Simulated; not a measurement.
# IrSm2In8, r2SCAN +U: a self-consistent calculation at fixed positions

Program: an electronic-structure code (development build), plane waves with its own PAW datasets. The cell is a known structure type with other elements put in, then strained and with its atoms displaced. It was generated, and needn't be a real material.

## Input

Lengths are in Å, energies in eV and positions fractional. Keys for the starting density, mixing and convergence are left out.

```yaml
crystal:
  lattice:
    - [4.622184, -0.077155, 0.059426]
    - [-0.077155, 4.514801, 0.107162]
    - [0.15515, 0.279777, 12.124279]
  atoms:
    - { symbol: Ir, position: [0.987494, 0.982119, 0.506881] }
    - { symbol: Sm, position: [0.96173, 0.990727, 0.811265] }
    - { symbol: Sm, position: [0.978288, 0.996532, 0.195822] }
    - { symbol: In, position: [0.513043, 0.974397, 0.988072] }
    - { symbol: In, position: [0.014483, 0.487197, 0.994855] }
    - { symbol: In, position: [0.023427, 0.51707, 0.622511] }
    - { symbol: In, position: [0.508845, 0.016105, 0.627952] }
    - { symbol: In, position: [0.984586, 0.460795, 0.380718] }
    - { symbol: In, position: [0.498333, 0.997601, 0.403932] }
    - { symbol: In, position: [0.507155, 0.480089, 0.817207] }
    - { symbol: In, position: [0.524584, 0.49333, 0.192449] }
kpoints:
  mp_grid: { grid: [4, 4, 2], shift: [0.5, 0.0, 0.5] }
magnetization:
  spin_polarized: false
scf:
  occupations: { method: fermi_dirac }
hamiltonian:
  pseudopotentials: { kind: paw }
  xc: r2scan
  hubbard: { projectors: atomic, sites: [{ species: Ir, l: d, u_eff: 1.7 }] }
basis:
  ecutwfc: 500
```

## Result

- Free energy: -73353.4583 eV per cell, -6668.4962 eV per atom (its zero depends on the PAW datasets)
- Energy extrapolated to zero smearing: -73353.3186 eV per cell
- Valence electrons: 153
- k-points at the start of the run: 16
- Spin: not polarised

Electrons near each atom are the smooth valence density's integral over a sphere (radii in Å: Ir 1.40, Sm 1.40, In 1.40). The spheres may overlap, only waves up to 11 Å⁻¹ are summed, and the values aren't ionic charges.

| Atom | Electrons |
|---|---|
| Ir 1 | 16.31 |
| Sm 2 | 13.84 |
| Sm 3 | 13.75 |
| In 4 | 11.53 |
| In 5 | 11.51 |
| In 6 | 11.64 |
| In 7 | 11.63 |
| In 8 | 11.60 |
| In 9 | 11.64 |
| In 10 | 11.56 |
| In 11 | 11.50 |

Eigenvalues of the Hubbard occupation matrices (for one spin):

- Ir 1 5d: 0.89 0.90 0.90 0.93 0.93

Long-wave Fourier components of the smooth valence density, as its integral over the cell times exp(-iG·r), in electrons:

| h k l | d, Å | Re | Im |
|---|---|---|---|
| 0 0 1 | 12.111 | -8.15 | 3.60 |
| 0 0 2 | 6.056 | 5.83 | 2.21 |
| 1 0 0 | 4.619 | 16.8 | 7.45 |
| 0 1 0 | 4.509 | 17.3 | -0.61 |
| 1 0 1 | 4.355 | -10.8 | -0.26 |
| 0 1 1 | 4.293 | -14.7 | 2.74 |
| 1 0 -1 | 4.278 | -12.8 | 2.64 |
| 0 1 -1 | 4.162 | -11.8 | -1.69 |
| 0 0 3 | 4.037 | -9.43 | 4.30 |
| 1 0 2 | 3.721 | 5.69 | -4.82 |
| 0 1 2 | 3.702 | 13.1 | 1.82 |
| 1 0 -2 | 3.626 | 9.16 | -1.87 |
| 0 1 -2 | 3.537 | 8.28 | 2.94 |
| 1 -1 0 | 3.284 | -3.05 | 4.04 |

This state isn't known to be the ground state.
